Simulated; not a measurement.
# Ga4Pt12, PBEsol: a self-consistent calculation at fixed positions

Program: an electronic-structure code (development build), plane waves with its own PAW datasets. The cell matches entry 1523390 of the Crystallography Open Database, at 0.995 times its volume per atom.

## Input

Lengths are in Å, energies in eV and positions fractional. Keys for the starting density, mixing and convergence are left out.

```yaml
crystal:
  lattice:
    - [5.46386627, 0.0, 0.0]
    - [0.0, 5.46386627, 0.0]
    - [0.0, 0.0, 7.87384635]
  atoms:
    - { symbol: Ga, position: [0.0, 0.5, 0.258] }
    - { symbol: Ga, position: [0.5, 0.0, 0.258] }
    - { symbol: Ga, position: [0.5, 0.0, 0.742] }
    - { symbol: Ga, position: [0.0, 0.5, 0.742] }
    - { symbol: Pt, position: [0.231, 0.731, 0.0] }
    - { symbol: Pt, position: [0.269, 0.231, 0.0] }
    - { symbol: Pt, position: [0.769, 0.269, 0.0] }
    - { symbol: Pt, position: [0.731, 0.769, 0.0] }
    - { symbol: Pt, position: [0.0, 0.0, 0.251] }
    - { symbol: Pt, position: [0.5, 0.5, 0.749] }
    - { symbol: Pt, position: [0.0, 0.0, 0.749] }
    - { symbol: Pt, position: [0.5, 0.5, 0.251] }
    - { symbol: Pt, position: [0.29, 0.79, 0.5] }
    - { symbol: Pt, position: [0.21, 0.29, 0.5] }
    - { symbol: Pt, position: [0.71, 0.21, 0.5] }
    - { symbol: Pt, position: [0.79, 0.71, 0.5] }
kpoints:
  mp_grid: { grid: [4, 4, 3], shift: [0.5, 0.5, 0.5] }
magnetization:
  spin_polarized: false
scf:
  occupations: { method: fermi_dirac }
  lower_state_search: "off"
hamiltonian:
  pseudopotentials: { kind: paw }
  xc: pbesol
basis:
  ecutwfc: 420
```

## Result

- Free energy: -163585.9578 eV per cell, -10224.1224 eV per atom (its zero depends on the PAW datasets)
- Energy extrapolated to zero smearing: -163585.8187 eV per cell
- Valence electrons: 268
- k-points at the start of the run: 6
- Spin: not polarised

Electrons near each atom are the smooth valence density's integral over a sphere (radii in Å: Ga 1.40, Pt 1.40). The spheres may overlap, only waves up to 11 Å⁻¹ are summed, and the values aren't ionic charges.

| Atom | Electrons |
|---|---|
| Ga 1 | 12.38 |
| Ga 2 | 12.38 |
| Ga 3 | 12.38 |
| Ga 4 | 12.38 |
| Pt 5 | 17.11 |
| Pt 6 | 17.11 |
| Pt 7 | 17.11 |
| Pt 8 | 17.11 |
| Pt 9 | 17.13 |
| Pt 10 | 17.13 |
| Pt 11 | 17.13 |
| Pt 12 | 17.13 |
| Pt 13 | 17.18 |
| Pt 14 | 17.18 |
| Pt 15 | 17.18 |
| Pt 16 | 17.18 |

Long-wave Fourier components of the smooth valence density, as its integral over the cell times exp(-iG·r), in electrons:

| h k l | d, Å | Re | Im |
|---|---|---|---|
| 0 0 1 | 7.874 | -2.85 | 0.00 |
| 0 0 2 | 3.937 | 12.1 | 0.00 |
| 1 1 0 | 3.864 | 7.64 | 0.00 |
| 1 -1 0 | 3.864 | 7.64 | 0.00 |
| 1 1 1 | 3.469 | 3.99 | 0.00 |
| 1 1 -1 | 3.469 | 3.99 | 0.00 |
| 1 -1 1 | 3.469 | 3.99 | 0.00 |
| 1 -1 -1 | 3.469 | 3.99 | 0.00 |
| 1 1 2 | 2.757 | -8.58 | 0.00 |
| 1 1 -2 | 2.757 | -8.58 | 0.00 |
| 1 -1 2 | 2.757 | -8.58 | 0.00 |
| 1 -1 -2 | 2.757 | -8.58 | 0.00 |
| 0 2 0 | 2.732 | 0.89 | 0.00 |
| 2 0 0 | 2.732 | 0.89 | 0.00 |

This state isn't known to be the ground state.
